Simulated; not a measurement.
# Pb2Cs2I4Br2, r2SCAN: a self-consistent calculation at fixed positions

Program: an electronic-structure code (development build), plane waves with its own PAW datasets. The cell is a slab in vacuum. It was generated, and needn't be a real material.

## Input

Lengths are in Å, energies in eV and positions fractional. Keys for the starting density, mixing and convergence are left out.

```yaml
crystal:
  lattice:
    - [15.839276, 0.0, 0.0]
    - [0.135825, -5.936237, 0.0]
    - [0.0, 0.0, 20.11819068]
  atoms:
    - { symbol: Pb, position: [0.008532, 0.965554, 0.55984613] }
    - { symbol: Pb, position: [0.504264, 0.940139, 0.56005413] }
    - { symbol: Cs, position: [0.234298, 0.282708, 0.55498266] }
    - { symbol: Cs, position: [0.773084, 0.602498, 0.56780602] }
    - { symbol: I, position: [0.147942, 0.044426, 0.43196337] }
    - { symbol: I, position: [0.652831, 0.978698, 0.44944222] }
    - { symbol: I, position: [0.833817, 0.003135, 0.4225032] }
    - { symbol: I, position: [0.379066, 0.990639, 0.42683584] }
    - { symbol: Br, position: [0.003024, 0.457227, 0.5774968] }
    - { symbol: Br, position: [0.503138, 0.541459, 0.54587699] }
kpoints:
  mp_grid: { grid: [2, 3, 1], shift: [0.5, 0.0, 0.0] }
magnetization:
  spin_polarized: false
scf:
  occupations: { method: fermi_dirac, width: 0.127 }
  lower_state_search: "off"
hamiltonian:
  pseudopotentials: { kind: paw }
  xc: r2scan
efield:
  axis: 3
  dipole_correction: true
basis:
  ecutwfc: 500
```

## Result

- Free energy: -70917.1830 eV per cell, -7091.7183 eV per atom (its zero depends on the PAW datasets)
- Energy extrapolated to zero smearing: -70917.0621 eV per cell
- Valence electrons: 128
- k-points at the start of the run: 3
- Spin: not polarised

Electrons near each atom are the smooth valence density's integral over a sphere (radii in Å: Pb 1.40, Cs 1.40, I 1.40, Br 1.40). The spheres may overlap, only waves up to 11 Å⁻¹ are summed, and the values aren't ionic charges.

| Atom | Electrons |
|---|---|
| Pb 1 | 11.80 |
| Pb 2 | 12.00 |
| Cs 3 | 6.70 |
| Cs 4 | 6.67 |
| I 5 | 15.06 |
| I 6 | 15.05 |
| I 7 | 15.04 |
| I 8 | 15.03 |
| Br 9 | 6.08 |
| Br 10 | 6.21 |

Long-wave Fourier components of the smooth valence density, as its integral over the cell times exp(-iG·r), in electrons:

| h k l | d, Å | Re | Im |
|---|---|---|---|
| 0 0 1 | 20.118 | -115 | -6.11 |
| 1 0 0 | 15.835 | -1.24 | 2.70 |
| 1 0 1 | 12.443 | 2.02 | -0.25 |
| 1 0 -1 | 12.443 | 2.09 | -4.81 |
| 0 0 2 | 10.059 | 82.1 | 10.6 |
| 1 0 2 | 8.491 | -4.25 | -1.74 |
| 1 0 -2 | 8.491 | -3.86 | 5.94 |
| 2 0 0 | 7.918 | 6.67 | -2.27 |
| 2 0 1 | 7.367 | -3.22 | 18.5 |
| 2 0 -1 | 7.367 | -9.32 | -12.0 |
| 0 0 3 | 6.706 | -38.1 | -12.3 |
| 2 0 2 | 6.221 | 0.64 | -32.5 |
| 2 0 -2 | 6.221 | 9.72 | 21.0 |
| 1 0 3 | 6.175 | 6.96 | 2.72 |

This state isn't known to be the ground state.
